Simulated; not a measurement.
# C12N16, PBE: a self-consistent calculation at fixed positions

Program: an electronic-structure code (development build), plane waves with its own PAW datasets. The cell is a slab in vacuum. It was generated, and needn't be a real material.

## Input

Lengths are in Å, energies in eV and positions fractional. Keys for the starting density, mixing and convergence are left out.

```yaml
crystal:
  lattice:
    - [4.741833, 0.0, 0.0]
    - [-2.421824, -4.147998, 0.0]
    - [0.0, 0.0, 18.56971]
  atoms:
    - { symbol: C, position: [0.944386, 0.601809, 0.187578] }
    - { symbol: C, position: [0.326471, 0.332454, 0.407824] }
    - { symbol: C, position: [0.751371, 0.239873, 0.072045] }
    - { symbol: C, position: [0.106193, 0.929482, 0.298619] }
    - { symbol: C, position: [0.384401, 0.091391, 0.198939] }
    - { symbol: C, position: [0.788033, 0.748472, 0.402449] }
    - { symbol: C, position: [0.949681, 0.132395, 0.187488] }
    - { symbol: C, position: [0.248674, 0.802067, 0.411449] }
    - { symbol: "N", position: [0.624284, 0.019821, 0.143813] }
    - { symbol: "N", position: [0.902731, 0.59582, 0.351403] }
    - { symbol: "N", position: [0.138239, 0.961822, 0.148081] }
    - { symbol: "N", position: [0.443266, 0.641407, 0.354224] }
    - { symbol: "N", position: [0.06443, 0.403875, 0.135012] }
    - { symbol: "N", position: [0.424205, 0.115327, 0.358182] }
    - { symbol: "N", position: [0.850398, 0.067927, 0.027639] }
    - { symbol: "N", position: [0.248544, 0.762657, 0.245161] }
    - { symbol: "N", position: [0.428653, 0.606438, 0.035125] }
    - { symbol: "N", position: [0.734032, 0.258471, 0.236682] }
    - { symbol: "N", position: [0.908879, 0.578488, 0.026158] }
    - { symbol: "N", position: [0.243285, 0.267485, 0.246603] }
    - { symbol: "N", position: [0.610976, 0.417242, 0.139384] }
    - { symbol: "N", position: [0.909698, 0.093547, 0.355549] }
    - { symbol: "N", position: [0.450056, 0.111458, 0.032442] }
    - { symbol: "N", position: [0.701318, 0.729767, 0.240049] }
    - { symbol: C, position: [0.045644, 0.88657, 0.056665] }
    - { symbol: C, position: [0.411726, 0.590076, 0.271991] }
    - { symbol: C, position: [0.380991, 0.578785, 0.105] }
    - { symbol: C, position: [0.793975, 0.263446, 0.322097] }
kpoints:
  mp_grid: { grid: [5, 4, 1], shift: [0.0, 0.5, 0.0] }
magnetization:
  spin_polarized: false
scf:
  occupations: { method: cold, width: 0.0118 }
  lower_state_search: "off"
hamiltonian:
  pseudopotentials: { kind: paw }
  xc: pbe
basis:
  ecutwfc: 420
```

## Result

- Free energy: -9093.0831 eV per cell, -324.7530 eV per atom (its zero depends on the PAW datasets)
- Energy extrapolated to zero smearing: -9093.0828 eV per cell
- Valence electrons: 128
- k-points at the start of the run: 10
- Spin: not polarised

Electrons near each atom are the smooth valence density's integral over a sphere (radii in Å: C 1.06, N 1.02). The spheres may overlap, only waves up to 11 Å⁻¹ are summed, and the values aren't ionic charges.

| Atom | Electrons |
|---|---|
| C 1 | 4.25 |
| C 2 | 3.63 |
| C 3 | 4.91 |
| C 4 | 3.98 |
| C 5 | 4.91 |
| C 6 | 3.96 |
| C 7 | 4.53 |
| C 8 | 3.52 |
| N 9 | 5.18 |
| N 10 | 5.34 |
| N 11 | 5.43 |
| N 12 | 5.15 |
| N 13 | 5.55 |
| N 14 | 5.13 |
| N 15 | 4.95 |
| N 16 | 5.41 |
| N 17 | 4.90 |
| N 18 | 5.24 |
| N 19 | 4.96 |
| N 20 | 5.47 |
| N 21 | 5.02 |
| N 22 | 5.27 |
| N 23 | 4.86 |
| N 24 | 5.30 |
| C 25 | 4.14 |
| C 26 | 5.24 |
| C 27 | 4.71 |
| C 28 | 4.66 |

Long-wave Fourier components of the smooth valence density, as its integral over the cell times exp(-iG·r), in electrons:

| h k l | d, Å | Re | Im |
|---|---|---|---|
| 0 0 1 | 18.570 | 22.0 | -88.3 |
| 0 0 2 | 9.285 | -16.5 | -9.16 |
| 0 0 3 | 6.190 | 13.9 | -16.0 |
| 0 0 4 | 4.642 | -6.48 | -8.27 |
| 0 1 0 | 4.148 | 1.97 | -1.59 |
| 1 -1 0 | 4.138 | -2.22 | -3.41 |
| 1 0 0 | 4.095 | 0.41 | 1.19 |
| 0 1 1 | 4.048 | -1.17 | -6.23 |
| 0 1 -1 | 4.048 | 2.74 | -3.59 |
| 1 -1 1 | 4.039 | -7.95 | 1.67 |
| 1 -1 -1 | 4.039 | -3.18 | -0.68 |
| 1 0 1 | 3.999 | 0.52 | 4.31 |
| 1 0 -1 | 3.999 | 1.55 | 5.32 |
| 0 1 2 | 3.787 | -6.91 | 1.67 |

This state isn't known to be the ground state.
